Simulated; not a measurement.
# Zn10La2, PBE: a self-consistent calculation at fixed positions

Program: an electronic-structure code (development build), plane waves with its own PAW datasets. The cell is a slab in vacuum. It was generated, and needn't be a real material.

## Input

Lengths are in Å, energies in eV and positions fractional. Keys for the starting density, mixing and convergence are left out.

```yaml
crystal:
  lattice:
    - [4.195191, 0.0, 0.0]
    - [-0.008324, 5.313241, 0.0]
    - [0.0, 0.0, 24.62489928]
  atoms:
    - { symbol: Zn, position: [0.912225, 0.382754, 0.34517908] }
    - { symbol: Zn, position: [0.945757, 0.850945, 0.53132058] }
    - { symbol: Zn, position: [0.02804, 0.900857, 0.3959905] }
    - { symbol: Zn, position: [0.997759, 0.339458, 0.59098323] }
    - { symbol: La, position: [0.97172, 0.466768, 0.46005954] }
    - { symbol: La, position: [0.979689, 0.898426, 0.65482092] }
    - { symbol: Zn, position: [0.490675, 0.642073, 0.36326464] }
    - { symbol: Zn, position: [0.541673, 0.102423, 0.5516987] }
    - { symbol: Zn, position: [0.480036, 0.943219, 0.45989227] }
    - { symbol: Zn, position: [0.475236, 0.39724, 0.64326098] }
    - { symbol: Zn, position: [0.525313, 0.149822, 0.37095778] }
    - { symbol: Zn, position: [0.398479, 0.633923, 0.56666816] }
kpoints:
  mp_grid: { grid: [4, 4, 1], shift: [0.5, 0.5, 0.0] }
magnetization:
  spin_polarized: false
scf:
  occupations: { method: fermi_dirac }
  lower_state_search: "off"
hamiltonian:
  pseudopotentials: { kind: paw }
  xc: pbe
efield:
  axis: 3
  dipole_correction: true
  amplitude: -0.02
basis:
  ecutwfc: 420
```

## Result

- Free energy: -45688.5652 eV per cell, -3807.3804 eV per atom (its zero depends on the PAW datasets)
- Energy extrapolated to zero smearing: -45688.4371 eV per cell
- Valence electrons: 142
- k-points at the start of the run: 8
- Spin: not polarised

Electrons near each atom are the smooth valence density's integral over a sphere (radii in Å: Zn 1.40, La 1.40). The spheres may overlap, only waves up to 11 Å⁻¹ are summed, and the values aren't ionic charges.

| Atom | Electrons |
|---|---|
| Zn 1 | 11.46 |
| Zn 2 | 11.61 |
| Zn 3 | 11.45 |
| Zn 4 | 11.55 |
| La 5 | 8.30 |
| La 6 | 8.19 |
| Zn 7 | 11.36 |
| Zn 8 | 11.54 |
| Zn 9 | 11.43 |
| Zn 10 | 11.38 |
| Zn 11 | 11.60 |
| Zn 12 | 11.57 |

Long-wave Fourier components of the smooth valence density, as its integral over the cell times exp(-iG·r), in electrons:

| h k l | d, Å | Re | Im |
|---|---|---|---|
| 0 0 1 | 24.625 | -112 | -4.73 |
| 0 0 2 | 12.312 | 42.1 | 4.12 |
| 0 0 3 | 8.208 | 20.2 | 4.09 |
| 0 0 4 | 6.156 | -41.9 | -16.6 |
| 0 1 0 | 5.313 | 2.42 | 0.07 |
| 0 1 1 | 5.194 | -4.02 | -5.67 |
| 0 1 -1 | 5.194 | -7.73 | -0.36 |
| 0 0 5 | 4.925 | 25.0 | 25.7 |
| 0 1 2 | 4.878 | 8.18 | 16.9 |
| 0 1 -2 | 4.878 | 18.0 | 1.99 |
| 0 1 3 | 4.460 | -9.69 | -26.1 |
| 0 1 -3 | 4.460 | -24.9 | -1.91 |
| 1 0 0 | 4.195 | -7.08 | 3.65 |
| 1 0 1 | 4.136 | 10.9 | -1.17 |

This state isn't known to be the ground state.
